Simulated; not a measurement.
# O4Os2, ωPBEh: a self-consistent calculation at fixed positions

Program: an electronic-structure code (development build), plane waves with its own PAW datasets. The cell matches entry 1538149 of the Crystallography Open Database, at 1.042 times its volume per atom.

## Input

Lengths are in Å, energies in eV and positions fractional. Keys for the starting density, mixing and convergence are left out.

```yaml
crystal:
  lattice:
    - [4.582191, 0.0, 0.0]
    - [0.0, 4.582191, 0.0]
    - [0.0, 0.0, 3.240691]
  atoms:
    - { symbol: O, position: [0.313, 0.313, 0.0], spin: 0.0 }
    - { symbol: O, position: [0.187, 0.813, 0.5], spin: 0.0 }
    - { symbol: O, position: [0.687, 0.687, 0.0], spin: 0.0 }
    - { symbol: O, position: [0.813, 0.187, 0.5], spin: 0.0 }
    - { symbol: Os, position: [0.0, 0.0, 0.0], spin: 2.0 }
    - { symbol: Os, position: [0.5, 0.5, 0.5], spin: -2.0 }
kpoints:
  mp_grid: { grid: [4, 4, 6], shift: [0, 0, 0] }
magnetization:
  spin_polarized: true
scf:
  occupations: { method: fermi_dirac }
hamiltonian:
  pseudopotentials: { kind: paw }
  xc: wpbeh
basis:
  ecutwfc: 420
```

## Result

- Free energy: -25015.7202 eV per cell, -4169.2867 eV per atom (its zero depends on the PAW datasets)
- Energy extrapolated to zero smearing: -25015.7191 eV per cell
- Valence electrons: 56
- k-points at the start of the run: 28
- Spin: collinear
- Total spin moment of the cell: about 0.0 μB

Electrons near each atom are the smooth valence density's integral over a sphere (radii in Å: O 0.95, Os 1.40). The spheres may overlap, only waves up to 11 Å⁻¹ are summed, and the values aren't ionic charges. The spin moments are the program's own, from other spheres that don't overlap.

| Atom | Electrons | Spin moment, μB |
|---|---|---|
| O 1 | 5.79 | -0.03 |
| O 2 | 5.79 | 0.03 |
| O 3 | 5.79 | -0.03 |
| O 4 | 5.79 | 0.03 |
| Os 5 | 15.06 | 0.98 |
| Os 6 | 15.06 | -0.98 |

Long-wave Fourier components of the smooth valence density, as its integral over the cell times exp(-iG·r), in electrons:

| h k l | d, Å | Re | Im |
|---|---|---|---|
| 1 1 0 | 3.240 | 21.7 | 0.00 |
| 1 -1 0 | 3.240 | 21.7 | 0.00 |
| 0 1 1 | 2.646 | 9.28 | 0.00 |
| 0 1 -1 | 2.646 | 9.28 | 0.00 |
| 1 0 1 | 2.646 | 9.28 | 0.00 |
| 1 0 -1 | 2.646 | 9.28 | 0.00 |
| 1 1 1 | 2.291 | -11.9 | 0.00 |
| 1 1 -1 | 2.291 | -11.9 | 0.00 |
| 1 -1 1 | 2.291 | 11.9 | 0.00 |
| 1 -1 -1 | 2.291 | 11.9 | 0.00 |
| 0 2 0 | 2.291 | 2.91 | 0.00 |
| 2 0 0 | 2.291 | 2.91 | 0.00 |
| 1 2 0 | 2.049 | 8.42 | 0.00 |
| 1 -2 0 | 2.049 | -8.42 | 0.00 |

This state isn't known to be the ground state.
